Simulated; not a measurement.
# Mn2Ge2K2S8, a composed functional: a self-consistent calculation at fixed positions

Program: an electronic-structure code (development build), plane waves with its own PAW datasets. The cell is disordered. It was generated, and needn't be a real material.

## Input

Lengths are in Å, energies in eV and positions fractional. Keys for the starting density, mixing and convergence are left out.

```yaml
crystal:
  lattice:
    - [7.594141, -0.767914, -0.870915]
    - [0.410845, 6.872619, 1.66882]
    - [-0.398739, -0.491593, 6.7784]
  atoms:
    - { symbol: Mn, position: [0.706057, 0.451673, 0.480649] }
    - { symbol: Mn, position: [0.316033, 0.41795, 0.277753] }
    - { symbol: Ge, position: [0.268573, 0.847929, 0.74895] }
    - { symbol: Ge, position: [0.082177, 0.705788, 0.345206] }
    - { symbol: K, position: [0.535691, 0.988206, 0.406584] }
    - { symbol: K, position: [0.865873, 0.727913, 0.864056] }
    - { symbol: S, position: [0.50901, 0.712428, 0.064666] }
    - { symbol: S, position: [0.9429, 0.364496, 0.230159] }
    - { symbol: S, position: [0.607111, 0.365061, 0.07301] }
    - { symbol: S, position: [0.836577, 0.233404, 0.888805] }
    - { symbol: S, position: [0.125386, 0.191307, 0.744963] }
    - { symbol: S, position: [0.419005, 0.392013, 0.705328] }
    - { symbol: S, position: [0.966454, 0.023981, 0.446892] }
    - { symbol: S, position: [0.129523, 0.082007, 0.13188] }
kpoints:
  mp_grid: { grid: [3, 3, 3], shift: [0.0, 0.5, 0.0] }
magnetization:
  spin_polarized: false
scf:
  occupations: { method: fermi_dirac }
  lower_state_search: "off"
hamiltonian:
  pseudopotentials: { kind: paw }
  xc: { exchange: rpw86, correlation: lyp }
basis:
  ecutwfc: 420
```

## Result

- Free energy: -26946.2879 eV per cell, -1924.7348 eV per atom (its zero depends on the PAW datasets)
- Energy extrapolated to zero smearing: -26945.8845 eV per cell
- Valence electrons: 124
- k-points at the start of the run: 14
- Spin: not polarised

Electrons near each atom are the smooth valence density's integral over a sphere (radii in Å: Mn 1.40, Ge 1.40, K 1.40, S 1.32). The spheres may overlap, only waves up to 11 Å⁻¹ are summed, and the values aren't ionic charges.

| Atom | Electrons |
|---|---|
| Mn 1 | 13.80 |
| Mn 2 | 13.84 |
| Ge 3 | 12.47 |
| Ge 4 | 12.51 |
| K 5 | 7.83 |
| K 6 | 7.83 |
| S 7 | 5.10 |
| S 8 | 5.12 |
| S 9 | 5.07 |
| S 10 | 5.05 |
| S 11 | 5.03 |
| S 12 | 5.02 |
| S 13 | 5.13 |
| S 14 | 5.08 |

Long-wave Fourier components of the smooth valence density, as its integral over the cell times exp(-iG·r), in electrons:

| h k l | d, Å | Re | Im |
|---|---|---|---|
| 1 0 0 | 7.572 | 3.91 | -10.0 |
| 0 1 0 | 6.986 | -14.7 | 0.92 |
| 0 0 1 | 6.638 | -13.7 | -12.9 |
| 1 0 -1 | 5.426 | 3.78 | -0.34 |
| 1 -1 0 | 5.243 | -0.09 | -16.6 |
| 0 1 1 | 5.227 | -1.72 | 16.3 |
| 1 1 0 | 5.033 | 17.8 | -3.01 |
| 1 0 1 | 4.647 | -1.46 | -2.06 |
| 1 -1 -1 | 4.647 | -0.85 | 12.7 |
| 0 1 -1 | 4.482 | 12.3 | -16.0 |
| 1 1 1 | 4.023 | 15.2 | 0.79 |
| 1 1 -1 | 3.997 | -21.6 | -10.4 |
| 2 0 0 | 3.786 | -7.77 | -1.74 |
| 1 -1 1 | 3.731 | 14.5 | 7.83 |

This state isn't known to be the ground state.
